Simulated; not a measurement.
# Lu2Se4, PBE: a self-consistent calculation at fixed positions

Program: an electronic-structure code (development build), plane waves with its own PAW datasets. The cell is a known structure type with other elements put in, at an estimated volume. It was generated, and needn't be a real material.

## Input

Lengths are in Å, energies in eV and positions fractional. Keys for the starting density, mixing and convergence are left out.

```yaml
crystal:
  lattice:
    - [0.0, 4.055848, 4.055848]
    - [4.055848, 0.0, 4.055848]
    - [4.055848, 4.055848, 0.0]
  atoms:
    - { symbol: Lu, position: [0.0, 0.0, 0.0] }
    - { symbol: Lu, position: [0.25, 0.25, 0.25] }
    - { symbol: Se, position: [0.625, 0.625, 0.625] }
    - { symbol: Se, position: [0.125, 0.625, 0.625] }
    - { symbol: Se, position: [0.625, 0.625, 0.125] }
    - { symbol: Se, position: [0.625, 0.125, 0.625] }
kpoints:
  mp_grid: { grid: [4, 4, 4], shift: [0.0, 0.0, 0.0] }
magnetization:
  spin_polarized: false
scf:
  occupations: { method: fermi_dirac, width: 0.0166 }
  lower_state_search: "off"
hamiltonian:
  pseudopotentials: { kind: paw }
  xc: pbe
basis:
  ecutwfc: 420
```

## Result

- Free energy: -51341.2087 eV per cell, -8556.8681 eV per atom (its zero depends on the PAW datasets)
- Energy extrapolated to zero smearing: -51341.2075 eV per cell
- Valence electrons: 114
- k-points at the start of the run: 8
- Spin: not polarised

Electrons near each atom are the smooth valence density's integral over a sphere (radii in Å: Lu 1.40, Se 1.40). The spheres may overlap, only waves up to 11 Å⁻¹ are summed, and the values aren't ionic charges.

| Atom | Electrons |
|---|---|
| Lu 1 | 22.67 |
| Lu 2 | 22.67 |
| Se 3 | 14.86 |
| Se 4 | 14.86 |
| Se 5 | 14.86 |
| Se 6 | 14.86 |

Long-wave Fourier components of the smooth valence density, as its integral over the cell times exp(-iG·r), in electrons:

| h k l | d, Å | Re | Im |
|---|---|---|---|
| 0 0 1 | 4.683 | 1.82 | -1.82 |
| 0 1 0 | 4.683 | 1.82 | -1.82 |
| 1 0 0 | 4.683 | 1.82 | -1.82 |
| 1 1 1 | 4.683 | 1.82 | 1.82 |
| 0 1 -1 | 2.868 | 33.2 | 0.00 |
| 1 0 -1 | 2.868 | 33.2 | 0.00 |
| 1 1 2 | 2.868 | 33.2 | 0.00 |
| 1 2 1 | 2.868 | 33.2 | 0.00 |
| 1 -1 0 | 2.868 | 33.2 | 0.00 |
| 2 1 1 | 2.868 | 33.2 | 0.00 |
| 0 1 2 | 2.446 | 28.2 | 28.2 |
| 0 2 1 | 2.446 | 28.2 | 28.2 |
| 1 0 2 | 2.446 | 28.2 | 28.2 |
| 1 1 -1 | 2.446 | 28.2 | -28.2 |

This state isn't known to be the ground state.
